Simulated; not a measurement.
# SSb, r2SCAN: a self-consistent calculation at fixed positions

Program: an electronic-structure code (development build), plane waves with its own PAW datasets. The cell is a known structure type with other elements put in, at an estimated volume. It was generated, and needn't be a real material.

## Input

Lengths are in Å, energies in eV and positions fractional. Keys for the starting density, mixing and convergence are left out.

```yaml
crystal:
  lattice:
    - [0.0, 2.991687, 2.991687]
    - [2.991687, 0.0, 2.991687]
    - [2.991687, 2.991687, 0.0]
  atoms:
    - { symbol: S, position: [0.0, 0.0, 0.0] }
    - { symbol: Sb, position: [0.5, 0.5, 0.5] }
kpoints:
  mp_grid: { grid: [5, 5, 5], shift: [0.0, 0.0, 0.0] }
magnetization:
  spin_polarized: false
scf:
  occupations: { method: fermi_dirac }
  lower_state_search: "off"
hamiltonian:
  pseudopotentials: { kind: paw }
  xc: r2scan
basis:
  ecutwfc: 500
```

## Result

- Free energy: -7404.4982 eV per cell, -3702.2491 eV per atom (its zero depends on the PAW datasets)
- Energy extrapolated to zero smearing: -7404.4596 eV per cell
- Valence electrons: 21
- k-points at the start of the run: 10
- Spin: not polarised

Electrons near each atom are the smooth valence density's integral over a sphere (radii in Å: S 1.32, Sb 1.40). The spheres may overlap, only waves up to 11 Å⁻¹ are summed, and the values aren't ionic charges.

| Atom | Electrons |
|---|---|
| S 1 | 5.09 |
| Sb 2 | 12.78 |

Long-wave Fourier components of the smooth valence density, as its integral over the cell times exp(-iG·r), in electrons:

| h k l | d, Å | Re | Im |
|---|---|---|---|
| 0 0 1 | 3.454 | -6.57 | 0.00 |
| 0 1 0 | 3.454 | -6.57 | 0.00 |
| 1 0 0 | 3.454 | -6.57 | 0.00 |
| 1 1 1 | 3.454 | -6.57 | 0.00 |
| 0 1 1 | 2.992 | 11.3 | 0.00 |
| 1 0 1 | 2.992 | 11.3 | 0.00 |
| 1 1 0 | 2.992 | 11.3 | 0.00 |
| 0 1 -1 | 2.115 | 7.24 | 0.00 |
| 1 0 -1 | 2.115 | 7.24 | 0.00 |
| 1 1 2 | 2.115 | 7.24 | 0.00 |
| 1 2 1 | 2.115 | 7.24 | 0.00 |
| 1 -1 0 | 2.115 | 7.24 | 0.00 |
| 2 1 1 | 2.115 | 7.24 | 0.00 |
| 1 1 -1 | 1.804 | -4.79 | 0.00 |

This state isn't known to be the ground state.
